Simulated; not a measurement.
# RbO3Nb, r2SCAN with spin-orbit coupling: a self-consistent calculation at fixed positions

Program: an electronic-structure code (development build), plane waves with its own PAW datasets. The cell is a known structure type with other elements put in, at an estimated volume. It was generated, and needn't be a real material.

## Input

Lengths are in Å, energies in eV and positions fractional. Keys for the starting density, mixing and convergence are left out.

```yaml
crystal:
  lattice:
    - [4.248418, 0.0, 0.0]
    - [0.0, 4.248418, 0.0]
    - [0.0, 0.0, 4.248418]
  atoms:
    - { symbol: Rb, position: [0.5, 0.5, 0.5] }
    - { symbol: O, position: [0.5, 0.0, 0.0] }
    - { symbol: O, position: [0.0, 0.5, 0.0] }
    - { symbol: O, position: [0.0, 0.0, 0.5] }
    - { symbol: Nb, position: [0.0, 0.0, 0.0], spin: 1, spin_axis: [0.0, 0.0, 1.0] }
kpoints:
  mp_grid: { grid: [4, 4, 4], shift: [0.0, 0.0, 0.0] }
magnetization:
  noncollinear: true
  spin_orbit: true
scf:
  occupations: { method: cold, width: 0.0892 }
hamiltonian:
  pseudopotentials: { kind: paw_fr }
  xc: r2scan
basis:
  ecutwfc: 500
```

## Result

- Free energy: -9542.6492 eV per cell, -1908.5298 eV per atom (its zero depends on the PAW datasets)
- Energy extrapolated to zero smearing: -9542.6492 eV per cell
- Valence electrons: 40
- k-points at the start of the run: 18
- Spin: spinor wavefunctions, with every site's spin moment under 0.01 μB

Electrons near each atom are the smooth valence density's integral over a sphere (radii in Å: Rb 1.40, O 0.95, Nb 1.40). The spheres may overlap, only waves up to 11 Å⁻¹ are summed, and the values aren't ionic charges.

| Atom | Electrons |
|---|---|
| Rb 1 | 7.52 |
| O 2 | 5.65 |
| O 3 | 5.65 |
| O 4 | 5.65 |
| Nb 5 | 11.10 |

Long-wave Fourier components of the smooth valence density, as the integral over the cell of the density times exp(-iG·r), in electrons:

| h k l | d, Å | Re | Im |
|---|---|---|---|
| 0 0 1 | 4.248 | 8.09 | 0.00 |
| 0 1 0 | 4.248 | 8.09 | 0.00 |
| 1 0 0 | 4.248 | 8.09 | 0.00 |
| 0 1 1 | 3.004 | 6.16 | 0.00 |
| 0 1 -1 | 3.004 | 6.16 | 0.00 |
| 1 0 1 | 3.004 | 6.16 | 0.00 |
| 1 0 -1 | 3.004 | 6.16 | 0.00 |
| 1 1 0 | 3.004 | 6.16 | 0.00 |
| 1 -1 0 | 3.004 | 6.16 | 0.00 |
| 1 1 1 | 2.453 | -9.42 | 0.00 |
| 1 1 -1 | 2.453 | -9.42 | 0.00 |
| 1 -1 1 | 2.453 | -9.42 | 0.00 |
| 1 -1 -1 | 2.453 | -9.42 | 0.00 |
| 0 0 2 | 2.124 | 16.2 | 0.00 |

This state isn't known to be the ground state.
